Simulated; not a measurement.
# P2Ir2Ba, r2SCAN: a self-consistent calculation at fixed positions

Program: an electronic-structure code (development build), plane waves with its own PAW datasets. The cell matches entry 1531850 of the Crystallography Open Database, at 1.003 times its volume per atom.

## Input

Lengths are in Å, energies in eV and positions fractional. Keys for the starting density, mixing and convergence are left out.

```yaml
crystal:
  lattice:
    - [0.0, 3.949488, 0.0]
    - [3.949488, 0.0, 0.0]
    - [1.974744, 1.974744, -6.291557]
  atoms:
    - { symbol: P, position: [0.3523, 0.3523, 0.2954] }
    - { symbol: P, position: [0.6477, 0.6477, 0.7046] }
    - { symbol: Ir, position: [0.75, 0.25, 0.5] }
    - { symbol: Ir, position: [0.25, 0.75, 0.5] }
    - { symbol: Ba, position: [0.0, 0.0, 0.0] }
kpoints:
  mp_grid: { grid: [5, 5, 3], shift: [0.0, 0.0, 0.5] }
magnetization:
  spin_polarized: false
scf:
  occupations: { method: fermi_dirac }
  lower_state_search: "off"
hamiltonian:
  pseudopotentials: { kind: paw }
  xc: r2scan
basis:
  ecutwfc: 500
```

## Result

- Free energy: -31385.1716 eV per cell, -6277.0343 eV per atom (its zero depends on the PAW datasets)
- Energy extrapolated to zero smearing: -31385.1376 eV per cell
- Valence electrons: 54
- k-points at the start of the run: 24
- Spin: not polarised

Electrons near each atom are the smooth valence density's integral over a sphere (radii in Å: P 1.39, Ir 1.40, Ba 1.40). The spheres may overlap, only waves up to 11 Å⁻¹ are summed, and the values aren't ionic charges.

| Atom | Electrons |
|---|---|
| P 1 | 5.16 |
| P 2 | 5.16 |
| Ir 3 | 16.37 |
| Ir 4 | 16.37 |
| Ba 5 | 7.39 |

Long-wave Fourier components of the smooth valence density, as its integral over the cell times exp(-iG·r), in electrons:

| h k l | d, Å | Re | Im |
|---|---|---|---|
| 0 0 1 | 6.292 | -24.5 | 0.00 |
| 0 1 0 | 3.768 | 1.64 | 0.00 |
| 0 1 1 | 3.768 | 1.64 | 0.00 |
| 1 0 0 | 3.768 | 1.64 | 0.00 |
| 1 0 1 | 3.768 | 1.64 | 0.00 |
| 0 0 2 | 3.146 | 21.0 | 0.00 |
| 0 1 2 | 2.875 | 6.02 | 0.00 |
| 0 1 -1 | 2.875 | 6.02 | 0.00 |
| 1 0 2 | 2.875 | 6.02 | 0.00 |
| 1 0 -1 | 2.875 | 6.02 | 0.00 |
| 1 1 1 | 2.793 | -12.6 | 0.00 |
| 1 -1 0 | 2.793 | -12.6 | 0.00 |
| 1 1 0 | 2.553 | 18.5 | 0.00 |
| 1 1 2 | 2.553 | 18.5 | 0.00 |

This state isn't known to be the ground state.
